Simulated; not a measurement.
# O8N2P2, a composed functional: a self-consistent calculation at fixed positions

Program: an electronic-structure code (development build), plane waves with its own PAW datasets. The cell is a known structure type with other elements put in, then strained and with its atoms displaced. It was generated, and needn't be a real material.

## Input

Lengths are in Å, energies in eV and positions fractional. Keys for the starting density, mixing and convergence are left out.

```yaml
crystal:
  lattice:
    - [-3.254062, 3.203152, 2.773685]
    - [3.233064, -3.243193, 2.795397]
    - [3.176956, 3.166086, -2.819338]
  atoms:
    - { symbol: O, position: [0.724899, 0.777894, 0.932231] }
    - { symbol: O, position: [0.780148, 0.354331, 0.057201] }
    - { symbol: O, position: [0.348735, 0.76552, 0.549468] }
    - { symbol: O, position: [0.795663, 0.723171, 0.439436] }
    - { symbol: O, position: [0.282694, 0.230422, 0.067668] }
    - { symbol: O, position: [0.207216, 0.287701, 0.562856] }
    - { symbol: O, position: [0.663946, 0.225024, 0.437248] }
    - { symbol: O, position: [0.209174, 0.639302, 0.922446] }
    - { symbol: "N", position: [0.871969, 0.110295, 0.738518] }
    - { symbol: "N", position: [0.129541, 0.873258, 0.252931] }
    - { symbol: P, position: [0.620929, 0.375856, 0.254401] }
    - { symbol: P, position: [0.387425, 0.63031, 0.758672] }
kpoints:
  mp_grid: { grid: [4, 4, 4], shift: [0.0, 0.0, 0.5] }
magnetization:
  spin_polarized: false
scf:
  occupations: { method: gaussian, width: 0.0229 }
  lower_state_search: "off"
hamiltonian:
  pseudopotentials: { kind: paw }
  xc: { exchange: rpw86, correlation: pbe }
basis:
  ecutwfc: 420
```

## Result

- Free energy: -6875.1389 eV per cell, -572.9282 eV per atom (its zero depends on the PAW datasets)
- Energy extrapolated to zero smearing: -6875.1389 eV per cell
- Valence electrons: 68
- k-points at the start of the run: 32
- Spin: not polarised

Electrons near each atom are the smooth valence density's integral over a sphere (radii in Å: O 0.95, N 1.02, P 1.39). The spheres may overlap, only waves up to 11 Å⁻¹ are summed, and the values aren't ionic charges.

| Atom | Electrons |
|---|---|
| O 1 | 5.87 |
| O 2 | 5.73 |
| O 3 | 5.77 |
| O 4 | 5.82 |
| O 5 | 5.85 |
| O 6 | 5.82 |
| O 7 | 5.84 |
| O 8 | 5.83 |
| N 9 | 3.90 |
| N 10 | 3.90 |
| P 11 | 11.00 |
| P 12 | 11.32 |

Long-wave Fourier components of the smooth valence density, as its integral over the cell times exp(-iG·r), in electrons:

| h k l | d, Å | Re | Im |
|---|---|---|---|
| 1 -1 0 | 4.573 | 0.74 | 0.78 |
| 0 0 1 | 4.463 | -0.69 | 0.26 |
| 0 1 -1 | 4.222 | 1.90 | 0.00 |
| 1 0 -1 | 4.220 | -2.02 | -0.42 |
| 0 1 0 | 4.187 | -3.88 | 0.27 |
| 1 0 0 | 4.162 | -1.15 | 0.37 |
| 1 -1 -1 | 3.204 | 16.1 | -1.25 |
| 1 -1 1 | 3.184 | -14.8 | -0.67 |
| 1 1 -1 | 2.784 | -0.65 | 0.47 |
| 1 -2 1 | 2.568 | 6.69 | 1.18 |
| 2 -1 -1 | 2.566 | -6.05 | 0.24 |
| 1 -2 0 | 2.565 | 6.52 | -0.15 |
| 2 -1 0 | 2.547 | 7.82 | -0.31 |
| 1 0 -2 | 2.540 | 5.96 | 0.53 |

This state isn't known to be the ground state.
